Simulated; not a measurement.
# Ba5Cd2Sb4O2, r2SCAN: a self-consistent calculation at fixed positions

Program: an electronic-structure code (development build), plane waves with its own PAW datasets. The cell is strained, with displaced atoms. It was generated, and needn't be a real material.

## Input

Lengths are in Å, energies in eV and positions fractional. Keys for the starting density, mixing and convergence are left out.

```yaml
crystal:
  lattice:
    - [0.165789, 5.093855, -0.006897]
    - [9.008859, -2.256808, -0.169405]
    - [-0.100267, 2.547935, -9.039131]
  atoms:
    - { symbol: Ba, position: [0.024489, 0.340464, 0.297734] }
    - { symbol: Ba, position: [0.974457, 0.667244, 0.717795] }
    - { symbol: Ba, position: [0.287084, 0.944815, 0.351862] }
    - { symbol: Ba, position: [0.696795, 0.063739, 0.658706] }
    - { symbol: Ba, position: [0.970826, 0.999587, 0.019477] }
    - { symbol: Cd, position: [0.233005, 0.398322, 0.88013] }
    - { symbol: Cd, position: [0.779791, 0.605777, 0.10919] }
    - { symbol: Sb, position: [0.369858, 0.715717, 0.987893] }
    - { symbol: Sb, position: [0.608195, 0.262637, 0.02216] }
    - { symbol: Sb, position: [0.385284, 0.353585, 0.581948] }
    - { symbol: Sb, position: [0.625052, 0.66978, 0.402662] }
    - { symbol: O, position: [0.161991, 0.934025, 0.694131] }
    - { symbol: O, position: [0.868478, 0.045931, 0.320621] }
kpoints:
  mp_grid: { grid: [4, 2, 2], shift: [0.0, 0.5, 0.0] }
magnetization:
  spin_polarized: false
scf:
  occupations: { method: fermi_dirac }
  lower_state_search: "off"
hamiltonian:
  pseudopotentials: { kind: paw }
  xc: r2scan
basis:
  ecutwfc: 500
```

## Result

- Free energy: -73505.7825 eV per cell, -5654.2910 eV per atom (its zero depends on the PAW datasets)
- Energy extrapolated to zero smearing: -73505.7662 eV per cell
- Valence electrons: 162
- k-points at the start of the run: 8
- Spin: not polarised

Electrons near each atom are the smooth valence density's integral over a sphere (radii in Å: Ba 1.40, Cd 1.40, Sb 1.40, O 0.95). The spheres may overlap, only waves up to 11 Å⁻¹ are summed, and the values aren't ionic charges.

| Atom | Electrons |
|---|---|
| Ba 1 | 7.35 |
| Ba 2 | 7.38 |
| Ba 3 | 7.35 |
| Ba 4 | 7.33 |
| Ba 5 | 7.36 |
| Cd 6 | 18.70 |
| Cd 7 | 18.74 |
| Sb 8 | 13.17 |
| Sb 9 | 13.15 |
| Sb 10 | 13.12 |
| Sb 11 | 13.10 |
| O 12 | 5.57 |
| O 13 | 5.58 |

Long-wave Fourier components of the smooth valence density, as its integral over the cell times exp(-iG·r), in electrons:

| h k l | d, Å | Re | Im |
|---|---|---|---|
| 0 1 0 | 9.079 | -22.8 | 1.75 |
| 0 0 1 | 9.037 | 22.5 | -1.36 |
| 0 1 -1 | 6.409 | -27.8 | 2.65 |
| 0 1 1 | 6.401 | -4.29 | -1.08 |
| 1 0 1 | 4.803 | 32.4 | -0.68 |
| 1 0 0 | 4.802 | -8.52 | -0.54 |
| 1 -1 1 | 4.656 | -16.1 | -2.84 |
| 1 -1 0 | 4.654 | 22.7 | 0.29 |
| 0 2 0 | 4.540 | -5.57 | -1.00 |
| 0 0 2 | 4.519 | 20.7 | 0.41 |
| 0 2 -1 | 4.059 | 13.4 | -7.34 |
| 0 2 1 | 4.054 | -30.0 | -4.44 |
| 0 1 -2 | 4.048 | -13.1 | -0.20 |
| 0 1 2 | 4.043 | -11.3 | -1.26 |

This state isn't known to be the ground state.
